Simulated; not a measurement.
# O5OsZnBa2, HSE06: a self-consistent calculation at fixed positions

Program: an electronic-structure code (development build), plane waves with its own PAW datasets. The cell is a known structure type with other elements put in, then strained and with its atoms displaced. It was generated, and needn't be a real material.

## Input

Lengths are in Å, energies in eV and positions fractional. Keys for the starting density, mixing and convergence are left out.

```yaml
crystal:
  lattice:
    - [3.735414, 0.052613, -0.035097]
    - [0.052613, 3.625913, 0.076711]
    - [-0.086968, 0.190083, 8.82218]
  atoms:
    - { symbol: O, position: [0.512602, 0.546757, 0.019087] }
    - { symbol: Os, position: [0.010067, 0.001179, 0.501801] }
    - { symbol: O, position: [0.483723, 0.96937, 0.512838] }
    - { symbol: O, position: [0.949748, 0.507109, 0.512904] }
    - { symbol: Zn, position: [0.999638, 0.012505, 0.991132] }
    - { symbol: O, position: [0.005684, 0.02376, 0.322774] }
    - { symbol: O, position: [0.033923, 0.019829, 0.701281] }
    - { symbol: Ba, position: [0.452024, 0.505013, 0.303615] }
    - { symbol: Ba, position: [0.512976, 0.516098, 0.714954] }
kpoints:
  mp_grid: { grid: [4, 4, 1], shift: [0, 0, 0] }
magnetization:
  spin_polarized: false
scf:
  occupations: { method: fermi_dirac }
hamiltonian:
  pseudopotentials: { kind: paw }
  xc: hse06
basis:
  ecutwfc: 420
```

## Result

The hybrid ran on the mesh above. Its free energy and density were then corrected to a 5×5×2 mesh, by adding the change that a PBE run showed between the two meshes.

- Free energy: -29443.5363 eV per cell, -3271.5040 eV per atom (its zero depends on the PAW datasets)
- Valence electrons: 78
- k-points at the start of the run: 10
- Spin: not polarised

Electrons near each atom are the smooth valence density's integral over a sphere (radii in Å: O 0.95, Os 1.40, Zn 1.40, Ba 1.40). The spheres may overlap, only waves up to 11 Å⁻¹ are summed, and the values aren't ionic charges.

| Atom | Electrons |
|---|---|
| O 1 | 5.50 |
| Os 2 | 18.17 |
| O 3 | 6.09 |
| O 4 | 6.12 |
| Zn 5 | 10.74 |
| O 6 | 6.22 |
| O 7 | 5.95 |
| Ba 8 | 7.62 |
| Ba 9 | 7.62 |

Long-wave Fourier components of the smooth valence density, as its integral over the cell times exp(-iG·r), in electrons:

| h k l | d, Å | Re | Im |
|---|---|---|---|
| 0 0 1 | 8.815 | -18.3 | 1.69 |
| 0 0 2 | 4.407 | 20.1 | 0.08 |
| 1 0 0 | 3.734 | 15.0 | -1.52 |
| 0 1 0 | 3.622 | 15.2 | 1.09 |
| 1 0 -1 | 3.463 | -6.19 | -0.29 |
| 1 0 1 | 3.413 | -7.67 | 1.84 |
| 0 1 1 | 3.402 | -7.09 | 1.34 |
| 0 1 -1 | 3.301 | -6.44 | -1.33 |
| 0 0 3 | 2.938 | 7.80 | -0.56 |
| 1 0 -2 | 2.878 | 10.7 | -0.15 |
| 0 1 2 | 2.860 | 12.3 | 4.07 |
| 1 0 2 | 2.821 | 11.5 | 4.30 |
| 0 1 -2 | 2.741 | 10.0 | -0.01 |
| 1 1 0 | 2.639 | 24.7 | -6.90 |

This state isn't known to be the ground state.
